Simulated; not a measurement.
# Ru2Pb8Mg2, PBE: a self-consistent calculation at fixed positions

Program: an electronic-structure code (development build), plane waves with its own PAW datasets. The cell is a known structure type with other elements put in, then strained and with its atoms displaced. It was generated, and needn't be a real material.

## Input

Lengths are in Å, energies in eV and positions fractional. Keys for the starting density, mixing and convergence are left out.

```yaml
crystal:
  lattice:
    - [0.023712, 7.059772, -0.025833]
    - [7.056804, 0.023712, -0.025621]
    - [3.561488, 3.563147, -5.87855]
  atoms:
    - { symbol: Ru, position: [0.248229, 0.236192, 0.514278] }
    - { symbol: Ru, position: [0.755492, 0.754496, 0.489025] }
    - { symbol: Pb, position: [0.701017, 0.512373, 0.281236] }
    - { symbol: Pb, position: [0.514528, 0.019559, 0.281184] }
    - { symbol: Pb, position: [0.025079, 0.21854, 0.279998] }
    - { symbol: Pb, position: [0.198748, 0.70011, 0.280677] }
    - { symbol: Pb, position: [0.789842, 0.288507, 0.726089] }
    - { symbol: Pb, position: [0.988139, 0.791667, 0.721601] }
    - { symbol: Pb, position: [0.491825, 0.984083, 0.721282] }
    - { symbol: Pb, position: [0.297736, 0.500307, 0.712463] }
    - { symbol: Mg, position: [0.993317, 0.00434, 0.002445] }
    - { symbol: Mg, position: [0.485338, 0.496878, 0.002333] }
kpoints:
  mp_grid: { grid: [3, 3, 3], shift: [0.5, 0.5, 0.5] }
magnetization:
  spin_polarized: false
scf:
  occupations: { method: cold, width: 0.0127 }
  lower_state_search: "off"
hamiltonian:
  pseudopotentials: { kind: paw }
  xc: pbe
basis:
  ecutwfc: 420
```

## Result

- Free energy: -110855.1185 eV per cell, -9237.9265 eV per atom (its zero depends on the PAW datasets)
- Energy extrapolated to zero smearing: -110855.1184 eV per cell
- Valence electrons: 164
- k-points at the start of the run: 14
- Spin: not polarised

Electrons near each atom are the smooth valence density's integral over a sphere (radii in Å: Ru 1.40, Pb 1.40, Mg 1.40). The spheres may overlap, only waves up to 11 Å⁻¹ are summed, and the values aren't ionic charges.

| Atom | Electrons |
|---|---|
| Ru 1 | 15.00 |
| Ru 2 | 14.98 |
| Pb 3 | 12.09 |
| Pb 4 | 12.10 |
| Pb 5 | 12.09 |
| Pb 6 | 12.08 |
| Pb 7 | 12.09 |
| Pb 8 | 12.09 |
| Pb 9 | 12.09 |
| Pb 10 | 12.10 |
| Mg 11 | 8.93 |
| Mg 12 | 8.91 |

Long-wave Fourier components of the smooth valence density, as its integral over the cell times exp(-iG·r), in electrons:

| h k l | d, Å | Re | Im |
|---|---|---|---|
| 1 0 1 | 6.065 | 0.79 | -0.12 |
| 0 1 1 | 6.063 | -0.51 | 0.81 |
| 1 0 0 | 6.026 | 0.17 | -0.74 |
| 0 1 0 | 6.024 | 0.43 | -0.11 |
| 0 0 1 | 5.853 | -27.7 | 0.06 |
| 1 1 1 | 5.008 | 16.3 | 3.17 |
| 1 -1 0 | 4.974 | 14.6 | 0.56 |
| 1 1 2 | 3.824 | -2.40 | -1.04 |
| 1 -1 1 | 3.790 | -4.17 | 0.57 |
| 1 -1 -1 | 3.790 | -2.81 | 2.58 |
| 1 1 0 | 3.786 | -3.31 | 1.93 |
| 2 0 1 | 3.530 | 11.1 | 1.43 |
| 0 2 1 | 3.528 | 14.1 | 1.25 |
| 1 0 2 | 3.425 | -3.86 | -0.17 |

This state isn't known to be the ground state.
